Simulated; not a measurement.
# PrSn3, PBE: a self-consistent calculation at fixed positions

Program: an electronic-structure code (development build), plane waves with its own PAW datasets. The cell is a known structure type with other elements put in, then strained and with its atoms displaced. It was generated, and needn't be a real material.

## Input

Lengths are in Å, energies in eV and positions fractional. Keys for the starting density, mixing and convergence are left out.

```yaml
crystal:
  lattice:
    - [4.590095, -0.028558, -0.033074]
    - [-0.028558, 4.748677, 0.055837]
    - [-0.033074, 0.055837, 4.723054]
  atoms:
    - { symbol: Pr, position: [0.908236, 0.010673, 0.947914] }
    - { symbol: Sn, position: [0.036099, 0.427123, 0.554037] }
    - { symbol: Sn, position: [0.527938, 0.930316, 0.449394] }
    - { symbol: Sn, position: [0.421575, 0.393342, 0.993847] }
kpoints:
  mp_grid: { grid: [4, 4, 4], shift: [0.0, 0.0, 0.5] }
magnetization:
  spin_polarized: false
scf:
  occupations: { method: fermi_dirac }
  lower_state_search: "off"
hamiltonian:
  pseudopotentials: { kind: paw }
  xc: pbe
basis:
  ecutwfc: 420
```

## Result

- Free energy: -25006.9919 eV per cell, -6251.7480 eV per atom (its zero depends on the PAW datasets)
- Energy extrapolated to zero smearing: -25006.8100 eV per cell
- Valence electrons: 55
- k-points at the start of the run: 32
- Spin: not polarised

Electrons near each atom are the smooth valence density's integral over a sphere (radii in Å: Pr 1.40, Sn 1.40). The spheres may overlap, only waves up to 11 Å⁻¹ are summed, and the values aren't ionic charges.

| Atom | Electrons |
|---|---|
| Pr 1 | 10.66 |
| Sn 2 | 12.37 |
| Sn 3 | 12.29 |
| Sn 4 | 12.39 |

Long-wave Fourier components of the smooth valence density, as its integral over the cell times exp(-iG·r), in electrons:

| h k l | d, Å | Re | Im |
|---|---|---|---|
| 0 1 0 | 4.747 | 0.49 | -7.68 |
| 0 0 1 | 4.722 | -1.28 | 3.56 |
| 1 0 0 | 4.590 | -2.29 | -0.80 |
| 0 1 1 | 3.388 | 1.91 | -9.31 |
| 1 -1 0 | 3.320 | -0.34 | 13.1 |
| 1 0 -1 | 3.314 | -2.82 | -7.51 |
| 0 1 -1 | 3.309 | -3.95 | -2.52 |
| 1 1 0 | 3.280 | -8.05 | 6.77 |
| 1 0 1 | 3.268 | -2.50 | 6.45 |
| 1 -1 -1 | 2.750 | 23.5 | -8.64 |
| 1 1 1 | 2.702 | 19.3 | 13.6 |
| 1 1 -1 | 2.686 | 21.2 | 11.0 |
| 1 -1 1 | 2.682 | 20.6 | -5.53 |
| 0 2 0 | 2.374 | 13.2 | 15.8 |

This state isn't known to be the ground state.
